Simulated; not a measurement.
# As3Tl, r2SCAN: a self-consistent calculation at fixed positions

Program: an electronic-structure code (development build), plane waves with its own PAW datasets. The cell is a known structure type with other elements put in, at an estimated volume. It was generated, and needn't be a real material.

## Input

Lengths are in Å, energies in eV and positions fractional. Keys for the starting density, mixing and convergence are left out.

```yaml
crystal:
  lattice:
    - [0.0, 3.358748, 3.358748]
    - [3.358748, 0.0, 3.358748]
    - [3.358748, 3.358748, 0.0]
  atoms:
    - { symbol: As, position: [0.25, 0.25, 0.25] }
    - { symbol: As, position: [0.75, 0.75, 0.75] }
    - { symbol: Tl, position: [0.0, 0.0, 0.0] }
    - { symbol: As, position: [0.5, 0.5, 0.5] }
kpoints:
  mp_grid: { grid: [5, 5, 5], shift: [0.0, 0.0, 0.0] }
magnetization:
  spin_polarized: false
scf:
  occupations: { method: fermi_dirac }
  lower_state_search: "off"
hamiltonian:
  pseudopotentials: { kind: paw }
  xc: r2scan
basis:
  ecutwfc: 500
```

## Result

- Free energy: -26049.8642 eV per cell, -6512.4661 eV per atom (its zero depends on the PAW datasets)
- Energy extrapolated to zero smearing: -26049.8352 eV per cell
- Valence electrons: 58
- k-points at the start of the run: 10
- Spin: not polarised

Electrons near each atom are the smooth valence density's integral over a sphere (radii in Å: As 1.40, Tl 1.40). The spheres may overlap, only waves up to 11 Å⁻¹ are summed, and the values aren't ionic charges.

| Atom | Electrons |
|---|---|
| As 1 | 13.93 |
| As 2 | 13.93 |
| Tl 3 | 11.44 |
| As 4 | 13.86 |

Long-wave Fourier components of the smooth valence density, as its integral over the cell times exp(-iG·r), in electrons:

| h k l | d, Å | Re | Im |
|---|---|---|---|
| 0 0 1 | 3.878 | -2.85 | 0.00 |
| 0 1 0 | 3.878 | -2.85 | 0.00 |
| 1 0 0 | 3.878 | -2.85 | 0.00 |
| 1 1 1 | 3.878 | -2.85 | 0.00 |
| 0 1 1 | 3.359 | -3.02 | 0.00 |
| 1 0 1 | 3.359 | -3.02 | 0.00 |
| 1 1 0 | 3.359 | -3.02 | 0.00 |
| 0 1 -1 | 2.375 | 30.3 | 0.00 |
| 1 0 -1 | 2.375 | 30.3 | 0.00 |
| 1 1 2 | 2.375 | 30.3 | 0.00 |
| 1 2 1 | 2.375 | 30.3 | 0.00 |
| 1 -1 0 | 2.375 | 30.3 | 0.00 |
| 2 1 1 | 2.375 | 30.3 | 0.00 |
| 0 1 2 | 2.025 | -3.29 | 0.00 |

This state isn't known to be the ground state.
